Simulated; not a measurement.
# Na2Mn2Cl6, PBEsol: a self-consistent calculation at fixed positions

Program: an electronic-structure code (development build), plane waves with its own PAW datasets. The cell matches entry 2107213 of the Crystallography Open Database, at 1.023 times its volume per atom.

## Input

Lengths are in Å, energies in eV and positions fractional. Keys for the starting density, mixing and convergence are left out.

```yaml
crystal:
  lattice:
    - [3.3203004, 1.91697854, 6.25572605]
    - [-3.3203004, 1.91697854, 6.25572605]
    - [0.0, -3.83395707, 6.25572605]
  symmetry: { detect: false, time_reversal: true }
  atoms:
    - { symbol: Na, position: [0.1449, 0.1449, 0.1449] }
    - { symbol: Na, position: [0.8551, 0.8551, 0.8551] }
    - { symbol: Mn, position: [0.3407, 0.3407, 0.3407], spin: 4.5 }
    - { symbol: Mn, position: [0.6593, 0.6593, 0.6593], spin: 4.5 }
    - { symbol: Cl, position: [0.449, 0.7169, 0.0672] }
    - { symbol: Cl, position: [0.0672, 0.449, 0.7169] }
    - { symbol: Cl, position: [0.7169, 0.0672, 0.449] }
    - { symbol: Cl, position: [0.551, 0.2831, 0.9328] }
    - { symbol: Cl, position: [0.9328, 0.551, 0.2831] }
    - { symbol: Cl, position: [0.2831, 0.9328, 0.551] }
kpoints:
  mp_grid: { grid: [4, 4, 4], shift: [0.0, 0.0, 0.0] }
magnetization:
  spin_polarized: true
scf:
  occupations: { method: fermi_dirac }
  lower_state_search: standard
hamiltonian:
  pseudopotentials: { kind: paw }
  xc: pbesol
basis:
  ecutwfc: 420
```

## Result

- Free energy: -17067.1309 eV per cell, -1706.7131 eV per atom (its zero depends on the PAW datasets)
- Energy extrapolated to zero smearing: -17067.1309 eV per cell
- Valence electrons: 90
- k-points at the start of the run: 36
- Spin: collinear
- Total spin moment of the cell: about 0.0 μB

Electrons near each atom are the smooth valence density's integral over a sphere (radii in Å: Na 1.40, Mn 1.40, Cl 1.28). The spheres may overlap, only waves up to 11 Å⁻¹ are summed, and the values aren't ionic charges. The spin moments are the program's own, from other spheres that don't overlap.

| Atom | Electrons | Spin moment, μB |
|---|---|---|
| Na 1 | 8.25 | 0.00 |
| Na 2 | 8.25 | 0.00 |
| Mn 3 | 13.83 | 4.36 |
| Mn 4 | 13.83 | -4.36 |
| Cl 5 | 6.22 | 0.00 |
| Cl 6 | 6.22 | 0.00 |
| Cl 7 | 6.22 | 0.00 |
| Cl 8 | 6.22 | 0.00 |
| Cl 9 | 6.22 | 0.00 |
| Cl 10 | 6.22 | 0.00 |

Long-wave Fourier components of the smooth valence density, as its integral over the cell times exp(-iG·r), in electrons:

| h k l | d, Å | Re | Im |
|---|---|---|---|
| 1 1 1 | 6.256 | 15.5 | 0.00 |
| 0 0 1 | 5.499 | -7.14 | 0.00 |
| 1 0 0 | 5.499 | -7.14 | 0.00 |
| 0 1 0 | 5.499 | -7.14 | 0.00 |
| 1 1 0 | 4.903 | -17.3 | 0.00 |
| 1 0 1 | 4.903 | -17.3 | 0.00 |
| 0 1 1 | 4.903 | -17.3 | 0.00 |
| 1 1 2 | 3.635 | -25.1 | 0.00 |
| 2 1 1 | 3.635 | -25.1 | 0.00 |
| 1 2 1 | 3.635 | -25.1 | 0.00 |
| 1 0 -1 | 3.320 | 23.9 | 0.00 |
| 0 1 -1 | 3.320 | 23.9 | 0.00 |
| 1 -1 0 | 3.320 | 23.9 | 0.00 |
| 2 2 1 | 3.143 | -6.87 | 0.00 |

This state isn't known to be the ground state.
